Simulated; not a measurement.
# Sr4Re2Al6, r2SCAN: a self-consistent calculation at fixed positions

Program: an electronic-structure code (development build), plane waves with its own PAW datasets. The cell is a known structure type with other elements put in, then strained and with its atoms displaced. It was generated, and needn't be a real material.

## Input

Lengths are in Å, energies in eV and positions fractional. Keys for the starting density, mixing and convergence are left out.

```yaml
crystal:
  lattice:
    - [6.525263, -0.003421, -0.07215]
    - [-3.265594, 5.633866, 0.157428]
    - [-0.114853, 0.223061, 9.832403]
  atoms:
    - { symbol: Sr, position: [0.386636, 0.730966, 0.071195] }
    - { symbol: Sr, position: [0.641521, 0.320632, 0.55677] }
    - { symbol: Sr, position: [0.344791, 0.637488, 0.421458] }
    - { symbol: Sr, position: [0.587365, 0.272756, 0.916748] }
    - { symbol: Re, position: [0.904403, 0.944724, 0.945563] }
    - { symbol: Re, position: [0.986171, 0.945169, 0.495487] }
    - { symbol: Al, position: [0.86151, 0.699743, 0.269061] }
    - { symbol: Al, position: [0.167986, 0.834968, 0.768907] }
    - { symbol: Al, position: [0.367525, 0.138775, 0.227786] }
    - { symbol: Al, position: [0.146827, 0.284723, 0.720448] }
    - { symbol: Al, position: [0.916056, 0.194425, 0.260773] }
    - { symbol: Al, position: [0.660777, 0.825662, 0.741337] }
kpoints:
  mp_grid: { grid: [3, 3, 2], shift: [0.0, 0.0, 0.0] }
magnetization:
  spin_polarized: false
scf:
  occupations: { method: gaussian, width: 0.0855 }
  lower_state_search: "off"
hamiltonian:
  pseudopotentials: { kind: paw }
  xc: r2scan
basis:
  ecutwfc: 500
```

## Result

- Free energy: -39218.6739 eV per cell, -3268.2228 eV per atom (its zero depends on the PAW datasets)
- Energy extrapolated to zero smearing: -39218.6524 eV per cell
- Valence electrons: 88
- k-points at the start of the run: 10
- Spin: not polarised

Electrons near each atom are the smooth valence density's integral over a sphere (radii in Å: Sr 1.40, Re 1.40, Al 1.40). The spheres may overlap, only waves up to 11 Å⁻¹ are summed, and the values aren't ionic charges.

| Atom | Electrons |
|---|---|
| Sr 1 | 8.04 |
| Sr 2 | 7.98 |
| Sr 3 | 8.00 |
| Sr 4 | 8.01 |
| Re 5 | 13.31 |
| Re 6 | 13.20 |
| Al 7 | 1.79 |
| Al 8 | 1.79 |
| Al 9 | 1.73 |
| Al 10 | 1.77 |
| Al 11 | 1.70 |
| Al 12 | 1.98 |

Long-wave Fourier components of the smooth valence density, as its integral over the cell times exp(-iG·r), in electrons:

| h k l | d, Å | Re | Im |
|---|---|---|---|
| 0 0 1 | 9.823 | -1.71 | 3.80 |
| 1 -1 0 | 5.645 | 14.1 | -0.43 |
| 1 0 0 | 5.644 | 4.41 | 6.30 |
| 0 1 0 | 5.628 | 16.3 | 7.60 |
| 1 -1 -1 | 4.985 | -9.99 | 0.79 |
| 0 1 1 | 4.979 | 12.4 | 6.05 |
| 0 0 2 | 4.912 | 28.9 | 9.97 |
| 1 0 1 | 4.899 | -14.0 | 6.12 |
| 1 0 -1 | 4.888 | 3.07 | 1.88 |
| 1 -1 1 | 4.808 | 4.78 | 8.77 |
| 0 1 -1 | 4.793 | -2.44 | -3.12 |
| 1 -1 -2 | 3.785 | 11.2 | -8.55 |
| 0 1 2 | 3.784 | 9.71 | 10.2 |
| 1 0 2 | 3.710 | 2.53 | 10.6 |

This state isn't known to be the ground state.
